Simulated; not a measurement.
# Br2F2P2, r2SCAN: a self-consistent calculation at fixed positions

Program: an electronic-structure code (development build), plane waves with its own PAW datasets. The cell is a known structure type with other elements put in, at an estimated volume. It was generated, and needn't be a real material.

## Input

Lengths are in Å, energies in eV and positions fractional. Keys for the starting density, mixing and convergence are left out.

```yaml
crystal:
  lattice:
    - [4.07564, 0.0, 0.0]
    - [0.0, 4.07564, 0.0]
    - [0.0, 0.0, 6.689669]
  atoms:
    - { symbol: Br, position: [0.25, 0.25, 0.6491] }
    - { symbol: Br, position: [0.75, 0.75, 0.3509] }
    - { symbol: F, position: [0.75, 0.25, 0.0] }
    - { symbol: F, position: [0.25, 0.75, 0.0] }
    - { symbol: P, position: [0.25, 0.25, 0.20445] }
    - { symbol: P, position: [0.75, 0.75, 0.79555] }
kpoints:
  mp_grid: { grid: [5, 5, 3], shift: [0.5, 0.5, 0.0] }
magnetization:
  spin_polarized: false
scf:
  occupations: { method: gaussian, width: 0.083 }
  lower_state_search: "off"
hamiltonian:
  pseudopotentials: { kind: paw }
  xc: r2scan
total_charge: 1
basis:
  ecutwfc: 500
```

## Result

- Free energy: -8723.0179 eV per cell, -1453.8363 eV per atom (its zero depends on the PAW datasets)
- Energy extrapolated to zero smearing: -8723.0078 eV per cell
- Valence electrons: 37
- k-points at the start of the run: 12
- Spin: not polarised

Electrons near each atom are the smooth valence density's integral over a sphere (radii in Å: Br 1.40, F 0.96, P 1.39). The spheres may overlap, only waves up to 11 Å⁻¹ are summed, and the values aren't ionic charges.

| Atom | Electrons |
|---|---|
| Br 1 | 5.81 |
| Br 2 | 5.81 |
| F 3 | 6.57 |
| F 4 | 6.57 |
| P 5 | 3.35 |
| P 6 | 3.35 |

Long-wave Fourier components of the smooth valence density, as its integral over the cell times exp(-iG·r), in electrons:

| h k l | d, Å | Re | Im |
|---|---|---|---|
| 0 0 1 | 6.690 | 8.62 | 0.00 |
| 0 1 1 | 3.481 | 1.94 | 0.00 |
| 0 1 -1 | 3.481 | -1.94 | 0.00 |
| 1 0 1 | 3.481 | 1.94 | 0.00 |
| 1 0 -1 | 3.481 | -1.94 | 0.00 |
| 0 0 2 | 3.345 | 6.37 | 0.00 |
| 1 1 0 | 2.882 | 2.90 | 0.00 |
| 1 -1 0 | 2.882 | -2.90 | 0.00 |
| 1 1 1 | 2.647 | 12.1 | 0.00 |
| 1 1 -1 | 2.647 | 12.1 | 0.00 |
| 1 -1 1 | 2.647 | -12.1 | 0.00 |
| 1 -1 -1 | 2.647 | -12.1 | 0.00 |
| 0 1 2 | 2.586 | -4.77 | 0.00 |
| 0 1 -2 | 2.586 | 4.77 | 0.00 |

This state isn't known to be the ground state.
